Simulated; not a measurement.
# F6TiK2, PBE: a self-consistent calculation at fixed positions

Program: an electronic-structure code (development build), plane waves with its own PAW datasets. The cell matches entry 2310962 of the Crystallography Open Database, at 1.042 times its volume per atom.

## Input

Lengths are in Å, energies in eV and positions fractional. Keys for the starting density, mixing and convergence are left out.

```yaml
crystal:
  lattice:
    - [5.794866, 0.0, 0.0]
    - [-2.897433, 5.018506, 0.0]
    - [0.0, 0.0, 4.721066]
  atoms:
    - { symbol: F, position: [0.156, 0.844, 0.244] }
    - { symbol: F, position: [0.156, 0.312, 0.244] }
    - { symbol: F, position: [0.688, 0.844, 0.244] }
    - { symbol: F, position: [0.844, 0.156, 0.756] }
    - { symbol: F, position: [0.312, 0.156, 0.756] }
    - { symbol: F, position: [0.844, 0.688, 0.756] }
    - { symbol: Ti, position: [0.0, 0.0, 0.0] }
    - { symbol: K, position: [0.3333, 0.6667, 0.7] }
    - { symbol: K, position: [0.6667, 0.3333, 0.3] }
kpoints:
  mp_grid: { grid: [4, 4, 4], shift: [0.0, 0.0, 0.0] }
magnetization:
  spin_polarized: false
scf:
  occupations: { method: fermi_dirac }
  lower_state_search: "off"
hamiltonian:
  pseudopotentials: { kind: paw }
  xc: pbe
basis:
  ecutwfc: 420
```

## Result

- Free energy: -10437.8190 eV per cell, -1159.7577 eV per atom (its zero depends on the PAW datasets)
- Energy extrapolated to zero smearing: -10437.8190 eV per cell
- Valence electrons: 72
- k-points at the start of the run: 24
- Spin: not polarised

Electrons near each atom are the smooth valence density's integral over a sphere (radii in Å: F 0.96, Ti 1.40, K 1.40). The spheres may overlap, only waves up to 11 Å⁻¹ are summed, and the values aren't ionic charges.

| Atom | Electrons |
|---|---|
| F 1 | 6.69 |
| F 2 | 6.69 |
| F 3 | 6.69 |
| F 4 | 6.69 |
| F 5 | 6.69 |
| F 6 | 6.69 |
| Ti 7 | 11.70 |
| K 8 | 7.81 |
| K 9 | 7.81 |

Long-wave Fourier components of the smooth valence density, as its integral over the cell times exp(-iG·r), in electrons:

| h k l | d, Å | Re | Im |
|---|---|---|---|
| 0 1 0 | 5.019 | 12.0 | 0.00 |
| 1 0 0 | 5.019 | 12.0 | 0.00 |
| 1 -1 0 | 5.019 | 12.0 | 0.00 |
| 0 0 1 | 4.721 | 6.39 | 0.00 |
| 0 1 1 | 3.439 | 9.11 | 0.00 |
| 0 1 -1 | 3.439 | 10.5 | 0.00 |
| 1 0 1 | 3.439 | 10.5 | 0.00 |
| 1 0 -1 | 3.439 | 9.11 | 0.00 |
| 1 -1 1 | 3.439 | 9.11 | 0.00 |
| 1 -1 -1 | 3.439 | 10.5 | 0.00 |
| 1 1 0 | 2.897 | 6.33 | 0.00 |
| 1 -2 0 | 2.897 | 6.33 | 0.00 |
| 2 -1 0 | 2.897 | 6.33 | 0.00 |
| 0 2 0 | 2.509 | -12.5 | 0.00 |

This state isn't known to be the ground state.
